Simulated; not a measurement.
# F6AuO2In3Tm, r2SCAN: a self-consistent calculation at fixed positions

Program: an electronic-structure code (development build), plane waves with its own PAW datasets. The cell is a stack of two films. It was generated, and needn't be a real material.

## Input

Lengths are in Å, energies in eV and positions fractional. Keys for the starting density, mixing and convergence are left out.

```yaml
crystal:
  lattice:
    - [4.829019, 0.005734, -0.020257]
    - [-0.033946, -4.771778, 0.002845]
    - [-0.042794, -0.005718, 9.955389]
  atoms:
    - { symbol: F, position: [0.159831, 0.912136, 0.048262] }
    - { symbol: F, position: [0.521142, 0.481816, 0.093909] }
    - { symbol: Au, position: [0.847462, 0.674768, 0.066418] }
    - { symbol: F, position: [0.991099, 0.515074, 0.24208] }
    - { symbol: F, position: [0.471175, 0.62691, 0.432104] }
    - { symbol: O, position: [0.174316, 0.996934, 0.364647] }
    - { symbol: O, position: [0.268777, 0.149612, 0.291496] }
    - { symbol: F, position: [0.743353, 0.219553, 0.467197] }
    - { symbol: F, position: [0.679029, 0.963973, 0.194316] }
    - { symbol: In, position: [0.142679, 0.011312, 0.654534] }
    - { symbol: In, position: [0.646662, 0.495428, 0.654712] }
    - { symbol: In, position: [0.143629, 0.511513, 0.87671] }
    - { symbol: Tm, position: [0.654213, 0.990696, 0.867106] }
kpoints:
  mp_grid: { grid: [4, 4, 2], shift: [0.0, 0.0, 0.0] }
magnetization:
  spin_polarized: false
scf:
  occupations: { method: fermi_dirac }
  lower_state_search: standard
hamiltonian:
  pseudopotentials: { kind: paw }
  xc: r2scan
basis:
  ecutwfc: 500
```

## Result

- Free energy: -48903.0335 eV per cell, -3761.7718 eV per atom (its zero depends on the PAW datasets)
- Energy extrapolated to zero smearing: -48902.7972 eV per cell
- Valence electrons: 135
- k-points at the start of the run: 20
- Spin: not polarised

Electrons near each atom are the smooth valence density's integral over a sphere (radii in Å: F 0.96, Au 1.40, O 0.95, In 1.40, Tm 1.40). The spheres may overlap, only waves up to 11 Å⁻¹ are summed, and the values aren't ionic charges.

| Atom | Electrons |
|---|---|
| F 1 | 6.74 |
| F 2 | 6.75 |
| Au 3 | 18.60 |
| F 4 | 6.65 |
| F 5 | 6.55 |
| O 6 | 6.09 |
| O 7 | 6.06 |
| F 8 | 6.59 |
| F 9 | 6.65 |
| In 10 | 11.29 |
| In 11 | 11.30 |
| In 12 | 11.49 |
| Tm 13 | 20.88 |

Long-wave Fourier components of the smooth valence density, as its integral over the cell times exp(-iG·r), in electrons:

| h k l | d, Å | Re | Im |
|---|---|---|---|
| 0 0 1 | 9.955 | 22.7 | 3.90 |
| 0 0 2 | 4.978 | 2.33 | 0.01 |
| 1 0 0 | 4.829 | 0.23 | 18.1 |
| 0 1 0 | 4.772 | 5.71 | 13.5 |
| 1 0 -1 | 4.359 | 10.9 | 19.0 |
| 1 0 1 | 4.330 | 2.92 | 5.77 |
| 0 1 1 | 4.305 | 3.96 | 26.8 |
| 0 1 -1 | 4.301 | -4.05 | 12.5 |
| 1 0 -2 | 3.481 | -7.64 | 14.5 |
| 1 0 2 | 3.451 | 5.13 | -1.32 |
| 0 1 2 | 3.446 | 1.69 | 24.4 |
| 0 1 -2 | 3.443 | -15.7 | -5.65 |
| 1 -1 0 | 3.408 | 3.43 | -7.14 |
| 1 1 0 | 3.380 | -7.62 | 2.78 |

This state isn't known to be the ground state.
